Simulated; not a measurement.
# Ru5Hf, PBE with spin-orbit coupling: a self-consistent calculation at fixed positions

Program: an electronic-structure code (development build), plane waves with its own PAW datasets. The cell is a known structure type with other elements put in, at an estimated volume. It was generated, and needn't be a real material.

## Input

Lengths are in Å, energies in eV and positions fractional. Keys for the starting density, mixing and convergence are left out.

```yaml
crystal:
  lattice:
    - [2.500637, 4.331227, 0.0]
    - [-2.500637, 4.331227, 0.0]
    - [0.0, 0.0, 4.072833]
  atoms:
    - { symbol: Ru, position: [0.5, 0.5, 0.5] }
    - { symbol: Ru, position: [0.5, 0.0, 0.5] }
    - { symbol: Ru, position: [0.0, 0.5, 0.5] }
    - { symbol: Hf, position: [0.0, 0.0, 0.0] }
    - { symbol: Ru, position: [0.3333, 0.3334, 0.0] }
    - { symbol: Ru, position: [0.6666, 0.6667, 0.0] }
kpoints:
  mp_grid: { grid: [4, 4, 5], shift: [0.0, 0.0, 0.5] }
magnetization:
  noncollinear: true
  spin_orbit: true
scf:
  occupations: { method: fermi_dirac }
hamiltonian:
  pseudopotentials: { kind: paw_fr }
  xc: pbe
basis:
  ecutwfc: 420
```

## Result

- Free energy: -45139.3816 eV per cell, -7523.2303 eV per atom (its zero depends on the PAW datasets)
- Energy extrapolated to zero smearing: -45139.2497 eV per cell
- Valence electrons: 106
- k-points at the start of the run: 21
- Spin: spinor wavefunctions, with every site's spin moment under 0.01 μB

Electrons near each atom are the smooth valence density's integral over a sphere (radii in Å: Ru 1.40, Hf 1.40). The spheres may overlap, only waves up to 11 Å⁻¹ are summed, and the values aren't ionic charges.

| Atom | Electrons |
|---|---|
| Ru 1 | 15.78 |
| Ru 2 | 15.78 |
| Ru 3 | 15.78 |
| Hf 4 | 23.90 |
| Ru 5 | 15.73 |
| Ru 6 | 15.73 |

Long-wave Fourier components of the smooth valence density, as its integral over the cell times exp(-iG·r), in electrons:

| h k l | d, Å | Re | Im |
|---|---|---|---|
| 0 1 0 | 4.331 | -3.80 | 0.00 |
| 1 0 0 | 4.331 | -3.80 | 0.00 |
| 1 1 0 | 4.331 | -3.79 | 0.00 |
| 0 0 1 | 4.073 | 8.50 | 0.00 |
| 0 1 1 | 2.967 | 17.2 | 0.00 |
| 0 1 -1 | 2.967 | 17.2 | 0.00 |
| 1 0 1 | 2.967 | 17.2 | 0.00 |
| 1 0 -1 | 2.967 | 17.2 | 0.00 |
| 1 1 1 | 2.967 | 17.2 | 0.00 |
| 1 1 -1 | 2.967 | 17.2 | 0.00 |
| 1 -1 0 | 2.501 | 23.0 | 0.01 |
| 1 2 0 | 2.501 | 23.0 | -0.01 |
| 2 1 0 | 2.501 | 23.0 | 0.01 |
| 0 2 0 | 2.166 | 26.2 | 0.00 |

This state isn't known to be the ground state.
